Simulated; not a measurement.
# ZrAg2, PBE: a self-consistent calculation at fixed positions

Program: an electronic-structure code (development build), plane waves with its own PAW datasets. The cell is a known structure type with other elements put in, at an estimated volume. It was generated, and needn't be a real material.

## Input

Lengths are in Å, energies in eV and positions fractional. Keys for the starting density, mixing and convergence are left out.

```yaml
crystal:
  lattice:
    - [0.0, 3.480025, 0.0]
    - [3.480025, 0.0, 0.0]
    - [1.740012, 1.740012, -4.344813]
  atoms:
    - { symbol: Zr, position: [0.0, 0.0, 0.0] }
    - { symbol: Ag, position: [0.333, 0.333, 0.334] }
    - { symbol: Ag, position: [0.667, 0.667, 0.666] }
kpoints:
  mp_grid: { grid: [6, 6, 4], shift: [0.0, 0.0, 0.5] }
magnetization:
  spin_polarized: false
scf:
  occupations: { method: fermi_dirac }
  lower_state_search: "off"
hamiltonian:
  pseudopotentials: { kind: paw }
  xc: pbe
basis:
  ecutwfc: 420
```

## Result

- Free energy: -19364.9645 eV per cell, -6454.9882 eV per atom (its zero depends on the PAW datasets)
- Energy extrapolated to zero smearing: -19364.9377 eV per cell
- Valence electrons: 50
- k-points at the start of the run: 42
- Spin: not polarised

Electrons near each atom are the smooth valence density's integral over a sphere (radii in Å: Zr 1.40, Ag 1.40). The spheres may overlap, only waves up to 11 Å⁻¹ are summed, and the values aren't ionic charges.

| Atom | Electrons |
|---|---|
| Zr 1 | 10.07 |
| Ag 2 | 18.31 |
| Ag 3 | 18.31 |

Long-wave Fourier components of the smooth valence density, as its integral over the cell times exp(-iG·r), in electrons:

| h k l | d, Å | Re | Im |
|---|---|---|---|
| 0 0 1 | 4.345 | -7.25 | 0.00 |
| 0 1 0 | 3.231 | -6.85 | 0.00 |
| 0 1 1 | 3.231 | -6.85 | 0.00 |
| 1 0 0 | 3.231 | -6.85 | 0.00 |
| 1 0 1 | 3.231 | -6.85 | 0.00 |
| 1 1 1 | 2.461 | 25.6 | 0.00 |
| 1 -1 0 | 2.461 | 25.6 | 0.00 |
| 0 1 -1 | 2.226 | 22.9 | 0.00 |
| 1 0 -1 | 2.226 | 22.9 | 0.00 |
| 0 1 2 | 2.226 | 22.9 | 0.00 |
| 1 0 2 | 2.226 | 22.9 | 0.00 |
| 0 0 2 | 2.172 | -5.38 | 0.00 |
| 1 1 0 | 2.141 | -5.52 | 0.00 |
| 1 -1 1 | 2.141 | -5.52 | 0.00 |

This state isn't known to be the ground state.
